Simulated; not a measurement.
# Na2Rh2KRb3F12, r2SCAN: a self-consistent calculation at fixed positions

Program: an electronic-structure code (development build), plane waves with its own PAW datasets. The cell is a crystal's, with a point defect. It was generated, and needn't be a real material.

## Input

Lengths are in Å, energies in eV and positions fractional. Keys for the starting density, mixing and convergence are left out.

```yaml
crystal:
  lattice:
    - [-4.276619, 8.698391, 4.537428]
    - [4.252923, 0.058866, 4.396]
    - [4.251613, 4.306605, 0.060175]
  atoms:
    - { symbol: Na, position: [0.257193, 0.753994, 0.48833] }
    - { symbol: Na, position: [0.751647, 0.196661, 0.508586] }
    - { symbol: Rh, position: [0.006634, 0.963081, 0.973952] }
    - { symbol: Rh, position: [0.518431, 0.506336, 0.9791] }
    - { symbol: K, position: [0.095952, 0.328645, 0.249478] }
    - { symbol: Rb, position: [0.634175, 0.883671, 0.279154] }
    - { symbol: Rb, position: [0.372714, 0.122284, 0.799928] }
    - { symbol: Rb, position: [0.858418, 0.661463, 0.745945] }
    - { symbol: F, position: [0.362657, 0.55502, 0.299591] }
    - { symbol: F, position: [0.868667, 0.124968, 0.251426] }
    - { symbol: F, position: [0.133115, 0.86871, 0.226767] }
    - { symbol: F, position: [0.613699, 0.348048, 0.228985] }
    - { symbol: F, position: [0.118463, 0.841638, 0.777449] }
    - { symbol: F, position: [0.602588, 0.341564, 0.789072] }
    - { symbol: F, position: [0.357515, 0.645398, 0.774317] }
    - { symbol: F, position: [0.882114, 0.134601, 0.740954] }
    - { symbol: F, position: [0.127395, 0.348792, 0.707093] }
    - { symbol: F, position: [0.608679, 0.855389, 0.720013] }
    - { symbol: F, position: [0.382022, 0.150165, 0.19506] }
    - { symbol: F, position: [0.866621, 0.680155, 0.200385] }
kpoints:
  mp_grid: { grid: [2, 4, 4], shift: [0.5, 0.5, 0.0] }
magnetization:
  spin_polarized: false
scf:
  occupations: { method: fermi_dirac }
  lower_state_search: "off"
hamiltonian:
  pseudopotentials: { kind: paw }
  xc: r2scan
basis:
  ecutwfc: 500
```

## Result

- Free energy: -36914.7106 eV per cell, -1845.7355 eV per atom (its zero depends on the PAW datasets)
- Energy extrapolated to zero smearing: -36914.7096 eV per cell
- Valence electrons: 172
- k-points at the start of the run: 16
- Spin: not polarised

Electrons near each atom are the smooth valence density's integral over a sphere (radii in Å: Na 1.40, Rh 1.40, K 1.40, Rb 1.40, F 0.96). The spheres may overlap, only waves up to 11 Å⁻¹ are summed, and the values aren't ionic charges.

| Atom | Electrons |
|---|---|
| Na 1 | 8.57 |
| Na 2 | 8.72 |
| Rh 3 | 16.28 |
| Rh 4 | 16.30 |
| K 5 | 7.80 |
| Rb 6 | 7.49 |
| Rb 7 | 7.49 |
| Rb 8 | 7.46 |
| F 9 | 6.67 |
| F 10 | 6.72 |
| F 11 | 6.67 |
| F 12 | 6.75 |
| F 13 | 6.78 |
| F 14 | 6.75 |
| F 15 | 6.68 |
| F 16 | 6.70 |
| F 17 | 6.66 |
| F 18 | 6.77 |
| F 19 | 6.69 |
| F 20 | 6.75 |

Long-wave Fourier components of the smooth valence density, as its integral over the cell times exp(-iG·r), in electrons:

| h k l | d, Å | Re | Im |
|---|---|---|---|
| 1 0 0 | 10.100 | -0.50 | 0.71 |
| 0 1 0 | 5.235 | 6.00 | 1.16 |
| 0 1 1 | 5.162 | -6.27 | 1.71 |
| 1 0 1 | 5.159 | -0.25 | -1.32 |
| 2 0 0 | 5.050 | 13.2 | -3.11 |
| 1 1 1 | 5.031 | 17.2 | 3.41 |
| 1 -1 0 | 4.943 | 17.1 | -0.95 |
| 0 0 1 | 4.941 | 16.8 | 3.54 |
| 1 1 0 | 4.400 | 41.3 | 9.15 |
| 2 0 1 | 4.312 | 41.8 | 3.76 |
| 1 -1 -1 | 4.258 | 39.2 | -21.8 |
| 2 1 1 | 4.046 | -3.86 | 10.6 |
| 1 0 -1 | 3.954 | -1.54 | 0.64 |
| 2 -1 0 | 3.923 | -0.71 | 4.70 |

This state isn't known to be the ground state.
